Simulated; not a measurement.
# AgHo, a composed functional: a self-consistent calculation at fixed positions

Program: an electronic-structure code (development build), plane waves with its own PAW datasets. The cell is a known structure type with other elements put in, at an estimated volume. It was generated, and needn't be a real material.

## Input

Lengths are in Å, energies in eV and positions fractional. Keys for the starting density, mixing and convergence are left out.

```yaml
crystal:
  lattice:
    - [3.626499, 0.0, 0.0]
    - [0.0, 3.626499, 0.0]
    - [0.0, 0.0, 3.696332]
  atoms:
    - { symbol: Ag, position: [0.0, 0.0, 0.0] }
    - { symbol: Ho, position: [0.5, 0.5, 0.5] }
kpoints:
  mp_grid: { grid: [5, 5, 5], shift: [0.0, 0.0, 0.5] }
magnetization:
  spin_polarized: false
scf:
  occupations: { method: fermi_dirac }
  lower_state_search: standard
hamiltonian:
  pseudopotentials: { kind: paw }
  xc: { exchange: r2scan, correlation: pbesol }
basis:
  ecutwfc: 500
```

## Result

- Free energy: -18952.2089 eV per cell, -9476.1045 eV per atom (its zero depends on the PAW datasets)
- Energy extrapolated to zero smearing: -18952.0171 eV per cell
- Valence electrons: 40
- k-points at the start of the run: 63 (the crystal's symmetry wasn't imposed)
- Spin: not polarised

Electrons near each atom are the smooth valence density's integral over a sphere (radii in Å: Ag 1.40, Ho 1.40). The spheres may overlap, only waves up to 11 Å⁻¹ are summed, and the values aren't ionic charges.

| Atom | Electrons |
|---|---|
| Ag 1 | 18.16 |
| Ho 2 | 18.85 |

Long-wave Fourier components of the smooth valence density, as its integral over the cell times exp(-iG·r), in electrons:

| h k l | d, Å | Re | Im |
|---|---|---|---|
| 0 0 1 | 3.696 | -0.86 | 0.00 |
| 0 1 0 | 3.627 | -0.86 | 0.00 |
| 1 0 0 | 3.627 | -0.86 | 0.00 |
| 0 1 1 | 2.589 | 23.3 | 0.00 |
| 0 1 -1 | 2.589 | 23.3 | 0.00 |
| 1 0 1 | 2.589 | 23.3 | 0.00 |
| 1 0 -1 | 2.589 | 23.3 | 0.00 |
| 1 1 0 | 2.564 | 23.1 | 0.00 |
| 1 -1 0 | 2.564 | 23.1 | 0.00 |
| 1 1 1 | 2.107 | -1.21 | 0.00 |
| 1 1 -1 | 2.107 | -1.21 | 0.00 |
| 1 -1 1 | 2.107 | -1.21 | 0.00 |
| 1 -1 -1 | 2.107 | -1.21 | 0.00 |
| 0 0 2 | 1.848 | 15.9 | 0.00 |

This state isn't known to be the ground state.
